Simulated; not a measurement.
# Eu4H8, PBE: a self-consistent calculation at fixed positions

Program: an electronic-structure code (development build), plane waves with its own PAW datasets. The cell is strained, with displaced atoms. It was generated, and needn't be a real material.

## Input

Lengths are in Å, energies in eV and positions fractional. Keys for the starting density, mixing and convergence are left out.

```yaml
crystal:
  lattice:
    - [6.158036, -0.030411, -0.1788]
    - [-0.018503, 3.781146, -0.024192]
    - [-0.206226, -0.04586, 7.047207]
  atoms:
    - { symbol: Eu, position: [0.250535, 0.267238, 0.374785] }
    - { symbol: Eu, position: [0.260596, 0.763068, 0.882268] }
    - { symbol: Eu, position: [0.765515, 0.221731, 0.099191] }
    - { symbol: Eu, position: [0.732882, 0.777484, 0.605489] }
    - { symbol: H, position: [0.026434, 0.256986, 0.689904] }
    - { symbol: H, position: [0.491445, 0.791456, 0.193662] }
    - { symbol: H, position: [0.525662, 0.202721, 0.838984] }
    - { symbol: H, position: [0.995395, 0.752795, 0.301052] }
    - { symbol: H, position: [0.145948, 0.193873, 0.053546] }
    - { symbol: H, position: [0.332255, 0.745817, 0.551345] }
    - { symbol: H, position: [0.63987, 0.276421, 0.434855] }
    - { symbol: H, position: [0.853839, 0.782634, 0.929775] }
kpoints:
  mp_grid: { grid: [3, 5, 3], shift: [0.5, 0.0, 0.5] }
magnetization:
  spin_polarized: false
scf:
  occupations: { method: fermi_dirac }
  lower_state_search: "off"
hamiltonian:
  pseudopotentials: { kind: paw }
  xc: pbe
basis:
  ecutwfc: 420
```

## Result

- Free energy: -35172.5192 eV per cell, -2931.0433 eV per atom (its zero depends on the PAW datasets)
- Energy extrapolated to zero smearing: -35170.9243 eV per cell
- Valence electrons: 76
- k-points at the start of the run: 23
- Spin: not polarised

Electrons near each atom are the smooth valence density's integral over a sphere (radii in Å: Eu 1.40, H 0.66). The spheres may overlap, only waves up to 11 Å⁻¹ are summed, and the values aren't ionic charges.

| Atom | Electrons |
|---|---|
| Eu 1 | 14.74 |
| Eu 2 | 14.73 |
| Eu 3 | 14.75 |
| Eu 4 | 14.72 |
| H 5 | 0.60 |
| H 6 | 0.61 |
| H 7 | 0.63 |
| H 8 | 0.61 |
| H 9 | 0.67 |
| H 10 | 0.67 |
| H 11 | 0.67 |
| H 12 | 0.67 |

Long-wave Fourier components of the smooth valence density, as its integral over the cell times exp(-iG·r), in electrons:

| h k l | d, Å | Re | Im |
|---|---|---|---|
| 0 0 1 | 7.038 | 1.03 | -0.13 |
| 1 0 0 | 6.150 | -1.08 | -0.26 |
| 1 0 -1 | 4.771 | 3.03 | 2.10 |
| 1 0 1 | 4.503 | 1.19 | -1.81 |
| 0 1 0 | 3.781 | 4.54 | 0.08 |
| 0 0 2 | 3.519 | 7.43 | 1.22 |
| 0 1 -1 | 3.349 | 27.7 | -3.00 |
| 0 1 1 | 3.312 | -22.8 | -0.17 |
| 1 -1 0 | 3.236 | -0.25 | 6.30 |
| 1 1 0 | 3.206 | -0.08 | 1.10 |
| 1 0 -2 | 3.134 | -37.3 | 5.44 |
| 2 0 0 | 3.075 | -36.9 | 0.71 |
| 1 0 2 | 2.980 | 35.2 | 3.51 |
| 1 1 -1 | 2.965 | 25.1 | -3.04 |

This state isn't known to be the ground state.
